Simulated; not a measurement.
# Hf2Ni2Sn2, r2SCAN: a self-consistent calculation at fixed positions

Program: an electronic-structure code (development build), plane waves with its own PAW datasets. The cell is strained, with displaced atoms. It was generated, and needn't be a real material.

## Input

Lengths are in Å, energies in eV and positions fractional. Keys for the starting density, mixing and convergence are left out.

```yaml
crystal:
  lattice:
    - [-3.053345, -0.020933, 3.123938]
    - [3.134829, 0.0376, 3.205422]
    - [0.058533, 6.3431, 0.016666]
  atoms:
    - { symbol: Hf, position: [0.979616, 0.969896, 0.971975] }
    - { symbol: Hf, position: [0.458879, 0.530557, 0.48922] }
    - { symbol: Ni, position: [0.973041, 0.015278, 0.509619] }
    - { symbol: Ni, position: [0.542838, 0.521593, 0.995823] }
    - { symbol: Sn, position: [0.988116, 0.5604, 0.236201] }
    - { symbol: Sn, position: [0.493596, 0.03592, 0.742857] }
kpoints:
  mp_grid: { grid: [4, 4, 3], shift: [0.5, 0.5, 0.0] }
magnetization:
  spin_polarized: false
scf:
  occupations: { method: fermi_dirac, width: 0.0265 }
  lower_state_search: "off"
hamiltonian:
  pseudopotentials: { kind: paw }
  xc: r2scan
basis:
  ecutwfc: 500
```

## Result

- Free energy: -55231.7110 eV per cell, -9205.2852 eV per atom (its zero depends on the PAW datasets)
- Energy extrapolated to zero smearing: -55231.7089 eV per cell
- Valence electrons: 116
- k-points at the start of the run: 24
- Spin: not polarised

Electrons near each atom are the smooth valence density's integral over a sphere (radii in Å: Hf 1.40, Ni 1.38, Sn 1.40). The spheres may overlap, only waves up to 11 Å⁻¹ are summed, and the values aren't ionic charges.

| Atom | Electrons |
|---|---|
| Hf 1 | 24.07 |
| Hf 2 | 23.93 |
| Ni 3 | 17.53 |
| Ni 4 | 17.58 |
| Sn 5 | 12.82 |
| Sn 6 | 12.81 |

Long-wave Fourier components of the smooth valence density, as the integral over the cell of the density times exp(-iG·r), in electrons:

| h k l | d, Å | Re | Im |
|---|---|---|---|
| 0 0 1 | 6.342 | 0.23 | 4.00 |
| 0 1 0 | 4.482 | 0.58 | 10.3 |
| 1 0 0 | 4.367 | 0.88 | 4.53 |
| 0 1 1 | 3.690 | 12.6 | 27.2 |
| 0 1 -1 | 3.631 | 1.79 | -19.4 |
| 1 0 -1 | 3.613 | 9.84 | 22.6 |
| 1 0 1 | 3.581 | 9.78 | -4.65 |
| 0 0 2 | 3.171 | 45.4 | 5.40 |
| 1 1 0 | 3.164 | 45.0 | 6.50 |
| 1 -1 0 | 3.093 | 44.9 | 2.43 |
| 1 1 1 | 2.837 | -2.12 | 0.52 |
| 1 1 -1 | 2.826 | -2.52 | -4.58 |
| 1 -1 -1 | 2.800 | 2.38 | -16.1 |
| 1 -1 1 | 2.760 | 0.63 | -11.0 |

This state isn't known to be the ground state. Spin polarisation was switched off, and a magnetic state may lie much lower.
